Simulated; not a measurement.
# Ca4Sb4Cu4, r2SCAN: a self-consistent calculation at fixed positions

Program: an electronic-structure code (development build), plane waves with its own PAW datasets. The cell is a slab in vacuum. It was generated, and needn't be a real material.

## Input

Lengths are in Å, energies in eV and positions fractional. Keys for the starting density, mixing and convergence are left out.

```yaml
crystal:
  lattice:
    - [9.709874, 0.0, 0.0]
    - [1.115034, 4.335311, 0.0]
    - [0.0, 0.0, 14.849326]
  atoms:
    - { symbol: Ca, position: [0.9629, 0.880622, 0.070215] }
    - { symbol: Ca, position: [0.74645, 0.493446, 0.293701] }
    - { symbol: Ca, position: [0.376427, 0.757203, 0.190943] }
    - { symbol: Ca, position: [0.153147, 0.346727, 0.428983] }
    - { symbol: Sb, position: [0.604737, 0.065099, 0.158275] }
    - { symbol: Sb, position: [0.445089, 0.663721, 0.404554] }
    - { symbol: Sb, position: [0.082882, 0.356809, 0.186609] }
    - { symbol: Sb, position: [0.927967, 0.936039, 0.446946] }
    - { symbol: Cu, position: [0.239207, 0.257266, 0.049037] }
    - { symbol: Cu, position: [0.025972, 0.881419, 0.28954] }
    - { symbol: Cu, position: [0.671821, 0.562387, 0.080917] }
    - { symbol: Cu, position: [0.494203, 0.217824, 0.333487] }
kpoints:
  mp_grid: { grid: [2, 4, 1], shift: [0.5, 0.0, 0.0] }
magnetization:
  spin_polarized: false
scf:
  occupations: { method: fermi_dirac, width: 0.0138 }
  lower_state_search: "off"
hamiltonian:
  pseudopotentials: { kind: paw }
  xc: r2scan
basis:
  ecutwfc: 500
```

## Result

- Free energy: -59809.5307 eV per cell, -4984.1276 eV per atom (its zero depends on the PAW datasets)
- Energy extrapolated to zero smearing: -59809.5301 eV per cell
- Valence electrons: 176
- k-points at the start of the run: 4
- Spin: not polarised

Electrons near each atom are the smooth valence density's integral over a sphere (radii in Å: Ca 1.40, Sb 1.40, Cu 1.40). The spheres may overlap, only waves up to 11 Å⁻¹ are summed, and the values aren't ionic charges.

| Atom | Electrons |
|---|---|
| Ca 1 | 8.34 |
| Ca 2 | 8.32 |
| Ca 3 | 8.40 |
| Ca 4 | 8.32 |
| Sb 5 | 13.24 |
| Sb 6 | 13.27 |
| Sb 7 | 13.24 |
| Sb 8 | 13.12 |
| Cu 9 | 18.20 |
| Cu 10 | 18.42 |
| Cu 11 | 18.32 |
| Cu 12 | 18.65 |

Long-wave Fourier components of the smooth valence density, as its integral over the cell times exp(-iG·r), in electrons:

| h k l | d, Å | Re | Im |
|---|---|---|---|
| 0 0 1 | 14.849 | 8.72 | -115 |
| 1 0 0 | 9.404 | 0.02 | -5.35 |
| 1 0 1 | 7.945 | -3.64 | 5.16 |
| 1 0 -1 | 7.945 | -2.44 | -2.23 |
| 0 0 2 | 7.425 | -2.99 | -3.89 |
| 1 0 2 | 5.827 | 10.3 | -6.97 |
| 1 0 -2 | 5.827 | -3.49 | -2.66 |
| 0 0 3 | 4.950 | 11.4 | -44.1 |
| 2 0 0 | 4.702 | 29.1 | -22.0 |
| 2 0 1 | 4.483 | -54.5 | -57.0 |
| 2 0 -1 | 4.483 | -18.3 | 3.67 |
| 1 0 3 | 4.380 | -8.11 | 6.89 |
| 1 0 -3 | 4.380 | -8.59 | -18.2 |
| 1 1 0 | 4.373 | -2.60 | 9.02 |

This state isn't known to be the ground state.
